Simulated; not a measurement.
# Hg8, PBE: a self-consistent calculation at fixed positions

Program: an electronic-structure code (development build), plane waves with its own PAW datasets. The cell is strained, with displaced atoms. It was generated, and needn't be a real material.

## Input

Lengths are in Å, energies in eV and positions fractional. Keys for the starting density, mixing and convergence are left out.

```yaml
crystal:
  lattice:
    - [5.009964, -2.859107, 0.067808]
    - [1.997023, 5.704066, 0.035138]
    - [1.081445, -1.420863, 5.471229]
  atoms:
    - { symbol: Hg, position: [0.016043, 0.000966, 0.022434] }
    - { symbol: Hg, position: [0.996227, 0.465344, 0.027123] }
    - { symbol: Hg, position: [0.50516, 0.489973, 0.486207] }
    - { symbol: Hg, position: [0.509753, 0.757486, 0.998914] }
    - { symbol: Hg, position: [0.524322, 0.012533, 0.483487] }
    - { symbol: Hg, position: [0.493425, 0.253669, 0.999193] }
    - { symbol: Hg, position: [0.015539, 0.259314, 0.502649] }
    - { symbol: Hg, position: [0.988537, 0.733497, 0.500638] }
kpoints:
  mp_grid: { grid: [4, 3, 4], shift: [0.0, 0.0, 0.5] }
magnetization:
  spin_polarized: false
scf:
  occupations: { method: fermi_dirac, width: 0.0878 }
  lower_state_search: "off"
hamiltonian:
  pseudopotentials: { kind: paw }
  xc: pbe
basis:
  ecutwfc: 420
```

## Result

- Free energy: -110506.8682 eV per cell, -13813.3585 eV per atom (its zero depends on the PAW datasets)
- Energy extrapolated to zero smearing: -110506.8420 eV per cell
- Valence electrons: 160
- k-points at the start of the run: 24
- Spin: not polarised

Electrons near each atom are the smooth valence density's integral over a sphere (radii in Å: Hg 1.40). The spheres may overlap, only waves up to 11 Å⁻¹ are summed, and the values aren't ionic charges.

| Atom | Electrons |
|---|---|
| Hg 1 | 18.58 |
| Hg 2 | 18.58 |
| Hg 3 | 18.58 |
| Hg 4 | 18.54 |
| Hg 5 | 18.56 |
| Hg 6 | 18.58 |
| Hg 7 | 18.59 |
| Hg 8 | 18.56 |

Long-wave Fourier components of the smooth valence density, as its integral over the cell times exp(-iG·r), in electrons:

| h k l | d, Å | Re | Im |
|---|---|---|---|
| 0 1 0 | 5.902 | -2.01 | -6.41 |
| 0 0 1 | 5.457 | -0.26 | -7.97 |
| 1 0 0 | 5.455 | 0.03 | 1.74 |
| 1 0 1 | 4.531 | -0.50 | -5.21 |
| 1 -1 0 | 4.318 | 1.54 | 1.24 |
| 0 1 -1 | 4.268 | 3.99 | -1.28 |
| 1 -1 1 | 4.038 | 1.44 | 2.51 |
| 0 1 1 | 3.788 | 2.58 | -1.00 |
| 1 1 0 | 3.753 | -5.94 | -1.21 |
| 1 0 -1 | 3.417 | -0.69 | -1.42 |
| 1 1 1 | 3.271 | 2.53 | -7.44 |
| 1 -1 -1 | 2.974 | 1.07 | 0.95 |
| 0 2 0 | 2.951 | -0.99 | 5.28 |
| 1 1 -1 | 2.940 | 2.69 | -7.71 |

This state isn't known to be the ground state.
